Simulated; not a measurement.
# Si2Sb6, LDA: a self-consistent calculation at fixed positions

Program: an electronic-structure code (development build), plane waves with its own PAW datasets. The cell is a known structure type with other elements put in, then strained and with its atoms displaced. It was generated, and needn't be a real material.

## Input

Lengths are in Å, energies in eV and positions fractional. Keys for the starting density, mixing and convergence are left out.

```yaml
crystal:
  lattice:
    - [3.649788, -0.005168, -0.020833]
    - [1.83322, -6.068372, 0.168222]
    - [0.05232, 0.27844, -9.349143]
  atoms:
    - { symbol: Si, position: [0.777416, 0.493863, 0.745066] }
    - { symbol: Si, position: [0.319736, 0.476221, 0.25241] }
    - { symbol: Sb, position: [0.463721, 0.133229, 0.740009] }
    - { symbol: Sb, position: [0.548719, 0.860026, 0.260226] }
    - { symbol: Sb, position: [0.112658, 0.727096, 0.93181] }
    - { symbol: Sb, position: [0.783055, 0.279206, 0.431729] }
    - { symbol: Sb, position: [0.855801, 0.24259, 0.045153] }
    - { symbol: Sb, position: [0.167968, 0.738732, 0.544693] }
kpoints:
  mp_grid: { grid: [5, 3, 2], shift: [0.0, 0.0, 0.5] }
magnetization:
  spin_polarized: false
scf:
  occupations: { method: cold, width: 0.1411 }
  lower_state_search: "off"
hamiltonian:
  pseudopotentials: { kind: paw }
  xc: lda
basis:
  ecutwfc: 420
```

## Result

- Free energy: -39228.9750 eV per cell, -4903.6219 eV per atom (its zero depends on the PAW datasets)
- Energy extrapolated to zero smearing: -39228.9759 eV per cell
- Valence electrons: 98
- k-points at the start of the run: 15
- Spin: not polarised

Electrons near each atom are the smooth valence density's integral over a sphere (radii in Å: Si 1.40, Sb 1.40). The spheres may overlap, only waves up to 11 Å⁻¹ are summed, and the values aren't ionic charges.

| Atom | Electrons |
|---|---|
| Si 1 | 3.06 |
| Si 2 | 3.16 |
| Sb 3 | 12.98 |
| Sb 4 | 12.96 |
| Sb 5 | 12.96 |
| Sb 6 | 13.06 |
| Sb 7 | 12.95 |
| Sb 8 | 12.95 |

Long-wave Fourier components of the smooth valence density, as its integral over the cell times exp(-iG·r), in electrons:

| h k l | d, Å | Re | Im |
|---|---|---|---|
| 0 0 1 | 9.336 | -1.95 | -0.05 |
| 0 1 0 | 6.058 | 6.51 | -0.13 |
| 0 1 -1 | 5.225 | -0.46 | -1.68 |
| 0 1 1 | 4.950 | 2.24 | -1.31 |
| 0 0 2 | 4.668 | 7.17 | 5.13 |
| 0 1 -2 | 3.808 | -10.4 | 2.54 |
| 0 1 2 | 3.596 | -14.3 | -2.26 |
| 1 1 0 | 3.498 | 14.6 | 4.58 |
| 1 0 0 | 3.491 | 1.03 | 3.29 |
| 1 0 1 | 3.301 | 20.5 | 3.41 |
| 1 1 -1 | 3.282 | 13.3 | 2.16 |
| 1 1 1 | 3.269 | -18.4 | -1.62 |
| 1 0 -1 | 3.240 | -6.27 | -1.42 |
| 0 0 3 | 3.112 | 3.56 | -0.08 |

This state isn't known to be the ground state.
